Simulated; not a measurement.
# Mn2Ti2O6, r2SCAN: a self-consistent calculation at fixed positions

Program: an electronic-structure code (development build), plane waves with its own PAW datasets. The cell is a known structure type with other elements put in, at an estimated volume. It was generated, and needn't be a real material.

## Input

Lengths are in Å, energies in eV and positions fractional. Keys for the starting density, mixing and convergence are left out.

```yaml
crystal:
  lattice:
    - [2.19194763, -1.61604653, -4.02717093]
    - [0.0, 2.72327525, -4.02717093]
    - [3.19922754, 1.61604653, 4.02717093]
  atoms:
    - { symbol: Mn, position: [0.342, 0.342, 0.026] }
    - { symbol: Mn, position: [0.658, 0.658, 0.974] }
    - { symbol: Ti, position: [0.156, 0.156, 0.468] }
    - { symbol: Ti, position: [0.844, 0.844, 0.532] }
    - { symbol: O, position: [0.54, 0.97, 0.77] }
    - { symbol: O, position: [0.26, 0.54, 0.77] }
    - { symbol: O, position: [0.97, 0.26, 0.77] }
    - { symbol: O, position: [0.46, 0.03, 0.23] }
    - { symbol: O, position: [0.74, 0.46, 0.23] }
    - { symbol: O, position: [0.03, 0.74, 0.23] }
kpoints:
  mp_grid: { grid: [5, 5, 4], shift: [0.0, 0.0, 0.0] }
magnetization:
  spin_polarized: false
scf:
  occupations: { method: gaussian, width: 0.1635 }
  lower_state_search: "off"
hamiltonian:
  pseudopotentials: { kind: paw }
  xc: r2scan
basis:
  ecutwfc: 500
```

## Result

- Free energy: -16234.1297 eV per cell, -1623.4130 eV per atom (its zero depends on the PAW datasets)
- Energy extrapolated to zero smearing: -16234.0572 eV per cell
- Valence electrons: 90
- k-points at the start of the run: 51
- Spin: not polarised

Electrons near each atom are the smooth valence density's integral over a sphere (radii in Å: Mn 1.40, Ti 1.40, O 0.95). The spheres may overlap, only waves up to 11 Å⁻¹ are summed, and the values aren't ionic charges.

| Atom | Electrons |
|---|---|
| Mn 1 | 16.28 |
| Mn 2 | 16.28 |
| Ti 3 | 11.77 |
| Ti 4 | 11.77 |
| O 5 | 5.87 |
| O 6 | 5.87 |
| O 7 | 5.87 |
| O 8 | 5.87 |
| O 9 | 5.87 |
| O 10 | 5.87 |

Long-wave Fourier components of the smooth valence density, as its integral over the cell times exp(-iG·r), in electrons:

| h k l | d, Å | Re | Im |
|---|---|---|---|
| 0 0 1 | 4.603 | 10.5 | 0.00 |
| 1 1 -1 | 4.027 | -3.84 | 0.00 |
| 0 1 0 | 4.027 | -3.84 | 0.00 |
| 1 0 0 | 4.027 | -3.84 | 0.00 |
| 0 1 -1 | 3.595 | -20.9 | 0.00 |
| 1 1 0 | 3.595 | -20.9 | 0.00 |
| 1 0 -1 | 3.595 | -20.9 | 0.00 |
| 1 0 1 | 2.670 | -17.6 | 0.00 |
| 1 1 -2 | 2.670 | -17.6 | 0.00 |
| 0 1 1 | 2.670 | -17.6 | 0.00 |
| 1 2 -1 | 2.431 | 19.7 | 0.00 |
| 1 -1 0 | 2.431 | 19.7 | 0.00 |
| 2 1 -1 | 2.431 | 19.7 | 0.00 |
| 0 1 -2 | 2.309 | -2.78 | 0.00 |

This state isn't known to be the ground state.
